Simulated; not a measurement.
# SbAu4Na3, a composed functional: a self-consistent calculation at fixed positions

Program: an electronic-structure code (development build), plane waves with its own PAW datasets. The cell is a known structure type with other elements put in, then strained and with its atoms displaced. It was generated, and needn't be a real material.

## Input

Lengths are in Å, energies in eV and positions fractional. Keys for the starting density, mixing and convergence are left out.

```yaml
crystal:
  lattice:
    - [-3.538342, 3.562325, 3.526622]
    - [3.52379, -3.536763, 3.486509]
    - [3.520544, 3.518966, -3.50106]
  atoms:
    - { symbol: Sb, position: [0.99244, 0.007382, 0.004781] }
    - { symbol: Au, position: [0.390993, 0.378741, 0.382331] }
    - { symbol: Au, position: [0.616795, 0.997752, 0.001895] }
    - { symbol: Au, position: [0.996487, 0.001949, 0.625443] }
    - { symbol: Au, position: [0.019947, 0.622834, 0.995466] }
    - { symbol: Na, position: [0.010658, 0.506678, 0.505192] }
    - { symbol: Na, position: [0.504835, 0.999724, 0.486861] }
    - { symbol: Na, position: [0.486406, 0.485009, 0.984353] }
kpoints:
  mp_grid: { grid: [4, 4, 4], shift: [0.0, 0.5, 0.5] }
magnetization:
  spin_polarized: false
scf:
  occupations: { method: fermi_dirac }
  lower_state_search: "off"
hamiltonian:
  pseudopotentials: { kind: paw }
  xc: { exchange: { pbe: 0.61, rpbe: 0.39 }, correlation: vwn5 }
basis:
  ecutwfc: 420
```

## Result

- Free energy: -64037.7628 eV per cell, -8004.7203 eV per atom (its zero depends on the PAW datasets)
- Energy extrapolated to zero smearing: -64037.7176 eV per cell
- Valence electrons: 118
- k-points at the start of the run: 32
- Spin: not polarised

Electrons near each atom are the smooth valence density's integral over a sphere (radii in Å: Sb 1.40, Au 1.40, Na 1.40). The spheres may overlap, only waves up to 11 Å⁻¹ are summed, and the values aren't ionic charges.

| Atom | Electrons |
|---|---|
| Sb 1 | 13.97 |
| Au 2 | 18.02 |
| Au 3 | 18.06 |
| Au 4 | 18.05 |
| Au 5 | 17.99 |
| Na 6 | 8.35 |
| Na 7 | 8.37 |
| Na 8 | 8.35 |

Long-wave Fourier components of the smooth valence density, as its integral over the cell times exp(-iG·r), in electrons:

| h k l | d, Å | Re | Im |
|---|---|---|---|
| 1 -1 0 | 5.007 | 11.5 | 2.07 |
| 1 0 0 | 5.001 | 11.8 | -1.43 |
| 0 0 1 | 4.981 | 13.0 | 0.83 |
| 1 0 -1 | 4.980 | 12.8 | -3.88 |
| 0 1 -1 | 4.965 | 13.5 | 1.45 |
| 0 1 0 | 4.960 | 13.0 | -0.81 |
| 1 -1 1 | 3.541 | -9.18 | 3.01 |
| 1 -1 -1 | 3.522 | -7.85 | 0.92 |
| 1 1 -1 | 3.506 | -6.34 | 0.67 |
| 2 -1 0 | 2.897 | -4.90 | -22.1 |
| 2 -1 -1 | 2.888 | -3.23 | -24.6 |
| 1 0 1 | 2.884 | -1.41 | 25.7 |
| 2 0 -1 | 2.883 | -2.59 | -26.4 |
| 1 -2 1 | 2.880 | -1.83 | 27.1 |

This state isn't known to be the ground state.
